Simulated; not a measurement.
# Mo4Se7SGa, PBE: a self-consistent calculation at fixed positions

Program: an electronic-structure code (development build), plane waves with its own PAW datasets. The cell is a crystal's, with a point defect. It was generated, and needn't be a real material.

## Input

Lengths are in Å, energies in eV and positions fractional. Keys for the starting density, mixing and convergence are left out.

```yaml
crystal:
  lattice:
    - [-0.18058, 7.098162, -0.198732]
    - [3.643099, -3.781281, 5.427535]
    - [3.483146, 3.599151, -5.442182]
  atoms:
    - { symbol: Mo, position: [0.696792, 0.866478, 0.101744] }
    - { symbol: Mo, position: [0.07575, 0.899611, 0.101403] }
    - { symbol: Mo, position: [0.08523, 0.869926, 0.711693] }
    - { symbol: Mo, position: [0.102493, 0.319411, 0.142097] }
    - { symbol: Se, position: [0.379945, 0.150978, 0.882863] }
    - { symbol: Se, position: [0.833094, 0.10137, 0.845225] }
    - { symbol: S, position: [0.845454, 0.151885, 0.433344] }
    - { symbol: Se, position: [0.864596, 0.567073, 0.843204] }
    - { symbol: Se, position: [0.961802, 0.647176, 0.347861] }
    - { symbol: Se, position: [0.364367, 0.657003, 0.347585] }
    - { symbol: Se, position: [0.394446, 0.642687, 0.895592] }
    - { symbol: Se, position: [0.400989, 0.091633, 0.317956] }
    - { symbol: Ga, position: [0.494477, 0.532557, 0.536487] }
kpoints:
  mp_grid: { grid: [3, 3, 3], shift: [0.5, 0.0, 0.0] }
magnetization:
  spin_polarized: false
scf:
  occupations: { method: fermi_dirac }
  lower_state_search: "off"
hamiltonian:
  pseudopotentials: { kind: paw }
  xc: pbe
basis:
  ecutwfc: 420
```

## Result

- Free energy: -62796.1732 eV per cell, -4830.4749 eV per atom (its zero depends on the PAW datasets)
- Energy extrapolated to zero smearing: -62796.0844 eV per cell
- Valence electrons: 187
- k-points at the start of the run: 14
- Spin: not polarised

Electrons near each atom are the smooth valence density's integral over a sphere (radii in Å: Mo 1.40, Se 1.40, S 1.32, Ga 1.40). The spheres may overlap, only waves up to 11 Å⁻¹ are summed, and the values aren't ionic charges.

| Atom | Electrons |
|---|---|
| Mo 1 | 12.89 |
| Mo 2 | 12.76 |
| Mo 3 | 12.87 |
| Mo 4 | 12.78 |
| Se 5 | 15.42 |
| Se 6 | 14.89 |
| S 7 | 5.33 |
| Se 8 | 15.34 |
| Se 9 | 15.13 |
| Se 10 | 15.27 |
| Se 11 | 15.27 |
| Se 12 | 14.97 |
| Ga 13 | 12.10 |

Long-wave Fourier components of the smooth valence density, as its integral over the cell times exp(-iG·r), in electrons:

| h k l | d, Å | Re | Im |
|---|---|---|---|
| 1 -1 1 | 6.054 | 16.5 | 15.7 |
| 0 0 1 | 5.937 | 23.4 | -5.48 |
| 0 1 0 | 5.904 | 5.41 | 24.3 |
| 1 0 0 | 5.756 | 5.01 | -14.7 |
| 0 1 -1 | 5.329 | 14.1 | -5.29 |
| 1 -1 0 | 5.155 | 6.74 | -4.95 |
| 1 0 1 | 4.898 | -3.00 | 6.30 |
| 1 -2 1 | 3.772 | 8.04 | -4.76 |
| 1 -1 2 | 3.684 | 26.8 | -10.5 |
| 1 0 -1 | 3.642 | 23.8 | 2.74 |
| 0 1 1 | 3.560 | 22.2 | -6.90 |
| 2 -1 1 | 3.542 | 13.6 | -11.9 |
| 1 1 0 | 3.533 | 4.74 | 6.29 |
| 1 -2 2 | 3.248 | -15.0 | 18.8 |

This state isn't known to be the ground state.
